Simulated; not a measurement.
# I2Zn2O8H2, PBE: a self-consistent calculation at fixed positions

Program: an electronic-structure code (development build), plane waves with its own PAW datasets. The cell is a slab in vacuum. It was generated, and needn't be a real material.

## Input

Lengths are in Å, energies in eV and positions fractional. Keys for the starting density, mixing and convergence are left out.

```yaml
crystal:
  lattice:
    - [6.379301, 0.0, 0.0]
    - [0.020075, -6.126664, 0.0]
    - [0.0, 0.0, 15.117074]
  atoms:
    - { symbol: I, position: [0.649904, 0.600581, 0.199572] }
    - { symbol: I, position: [0.138253, 0.624385, 0.021585] }
    - { symbol: Zn, position: [0.897829, 0.123666, 0.099284] }
    - { symbol: Zn, position: [0.420804, 0.113996, 0.10076] }
    - { symbol: O, position: [0.646888, 0.310331, 0.181884] }
    - { symbol: O, position: [0.151446, 0.111704, 0.211576] }
    - { symbol: O, position: [0.423956, 0.581114, 0.266616] }
    - { symbol: O, position: [0.932706, 0.751776, 0.072733] }
    - { symbol: O, position: [0.434131, 0.474156, 0.133519] }
    - { symbol: O, position: [0.944149, 0.932853, 0.232736] }
    - { symbol: O, position: [0.150126, 0.210195, 0.031194] }
    - { symbol: O, position: [0.64897, 0.929703, 0.080013] }
    - { symbol: H, position: [0.142128, 0.612878, 0.263472] }
    - { symbol: H, position: [0.641478, 0.732653, 0.075792] }
kpoints:
  mp_grid: { grid: [3, 3, 1], shift: [0.5, 0.5, 0.0] }
magnetization:
  spin_polarized: false
scf:
  occupations: { method: fermi_dirac }
  lower_state_search: "off"
hamiltonian:
  pseudopotentials: { kind: paw }
  xc: pbe
basis:
  ecutwfc: 420
```

## Result

- Free energy: -26208.6405 eV per cell, -1872.0458 eV per atom (its zero depends on the PAW datasets)
- Energy extrapolated to zero smearing: -26208.5034 eV per cell
- Valence electrons: 108
- k-points at the start of the run: 5
- Spin: not polarised

Electrons near each atom are the smooth valence density's integral over a sphere (radii in Å: I 1.40, Zn 1.40, O 0.95, H 0.66). The spheres may overlap, only waves up to 11 Å⁻¹ are summed, and the values aren't ionic charges.

| Atom | Electrons |
|---|---|
| I 1 | 16.17 |
| I 2 | 15.53 |
| Zn 3 | 11.25 |
| Zn 4 | 11.34 |
| O 5 | 5.72 |
| O 6 | 5.30 |
| O 7 | 5.67 |
| O 8 | 5.81 |
| O 9 | 5.64 |
| O 10 | 5.28 |
| O 11 | 5.48 |
| O 12 | 5.69 |
| H 13 | 0.37 |
| H 14 | 0.66 |

Long-wave Fourier components of the smooth valence density, as its integral over the cell times exp(-iG·r), in electrons:

| h k l | d, Å | Re | Im |
|---|---|---|---|
| 0 0 1 | 15.117 | 65.4 | -67.2 |
| 0 0 2 | 7.559 | 0.20 | -58.9 |
| 1 0 0 | 6.379 | 0.28 | 0.86 |
| 0 1 0 | 6.127 | -3.28 | 3.29 |
| 1 0 1 | 5.877 | 16.8 | 4.73 |
| 1 0 -1 | 5.877 | -1.78 | -13.5 |
| 0 1 1 | 5.678 | 2.79 | 2.20 |
| 0 1 -1 | 5.678 | 2.04 | -2.85 |
| 0 0 3 | 5.039 | -11.5 | -18.1 |
| 1 0 2 | 4.875 | 26.7 | -10.6 |
| 1 0 -2 | 4.875 | 8.64 | -20.5 |
| 0 1 2 | 4.760 | -0.88 | -7.13 |
| 0 1 -2 | 4.760 | 13.8 | 6.92 |
| 1 1 0 | 4.426 | 8.49 | 6.82 |

This state isn't known to be the ground state.
